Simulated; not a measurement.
# Sc2Ag3Sn3, a composed functional: a self-consistent calculation at fixed positions

Program: an electronic-structure code (development build), plane waves with its own PAW datasets. The cell is a crystal's, with a point defect. It was generated, and needn't be a real material.

## Input

Lengths are in Å, energies in eV and positions fractional. Keys for the starting density, mixing and convergence are left out.

```yaml
crystal:
  lattice:
    - [3.582171, 6.149497, -0.100732]
    - [-3.298976, 5.985994, 0.034147]
    - [-0.082638, -0.023553, 4.386425]
  atoms:
    - { symbol: Sc, position: [0.55483, 0.43616, 0.525303] }
    - { symbol: Sc, position: [0.016734, 0.558438, 0.519608] }
    - { symbol: Ag, position: [0.235313, 0.755003, 0.044535] }
    - { symbol: Ag, position: [0.745396, 0.025088, 0.003682] }
    - { symbol: Ag, position: [0.021127, 0.219476, 0.031621] }
    - { symbol: Sn, position: [0.675563, 0.648328, 0.989337] }
    - { symbol: Sn, position: [0.352871, 0.342204, 0.988904] }
    - { symbol: Sn, position: [0.016009, 0.008151, 0.525953] }
kpoints:
  mp_grid: { grid: [3, 3, 4], shift: [0.5, 0.0, 0.0] }
magnetization:
  spin_polarized: false
scf:
  occupations: { method: fermi_dirac, width: 0.0966 }
  lower_state_search: "off"
hamiltonian:
  pseudopotentials: { kind: paw }
  xc: { exchange: rpw86, correlation: pbe }
basis:
  ecutwfc: 420
```

## Result

- Free energy: -45442.0381 eV per cell, -5680.2548 eV per atom (its zero depends on the PAW datasets)
- Energy extrapolated to zero smearing: -45441.9630 eV per cell
- Valence electrons: 121
- k-points at the start of the run: 19
- Spin: not polarised

Electrons near each atom are the smooth valence density's integral over a sphere (radii in Å: Sc 1.40, Ag 1.40, Sn 1.40). The spheres may overlap, only waves up to 11 Å⁻¹ are summed, and the values aren't ionic charges.

| Atom | Electrons |
|---|---|
| Sc 1 | 9.55 |
| Sc 2 | 9.44 |
| Ag 3 | 18.32 |
| Ag 4 | 18.20 |
| Ag 5 | 18.28 |
| Sn 6 | 12.37 |
| Sn 7 | 12.58 |
| Sn 8 | 12.45 |

Long-wave Fourier components of the smooth valence density, as its integral over the cell times exp(-iG·r), in electrons:

| h k l | d, Å | Re | Im |
|---|---|---|---|
| 1 0 0 | 6.102 | 17.6 | -0.11 |
| 1 1 0 | 6.062 | 23.5 | 4.44 |
| 0 1 0 | 5.862 | 1.63 | -3.67 |
| 0 0 1 | 4.384 | 40.0 | -2.23 |
| 1 0 -1 | 3.627 | -0.77 | 1.42 |
| 1 1 -1 | 3.568 | 1.52 | 1.94 |
| 0 1 1 | 3.559 | 11.6 | -3.98 |
| 2 1 0 | 3.557 | 1.62 | -25.7 |
| 1 1 1 | 3.537 | -3.49 | -3.50 |
| 1 0 1 | 3.497 | -8.73 | -3.49 |
| 0 1 -1 | 3.465 | 8.76 | 0.20 |
| 1 -1 0 | 3.436 | 13.7 | 15.7 |
| 1 2 0 | 3.415 | 15.2 | 12.9 |
| 2 0 0 | 3.051 | -0.97 | -12.2 |

This state isn't known to be the ground state.
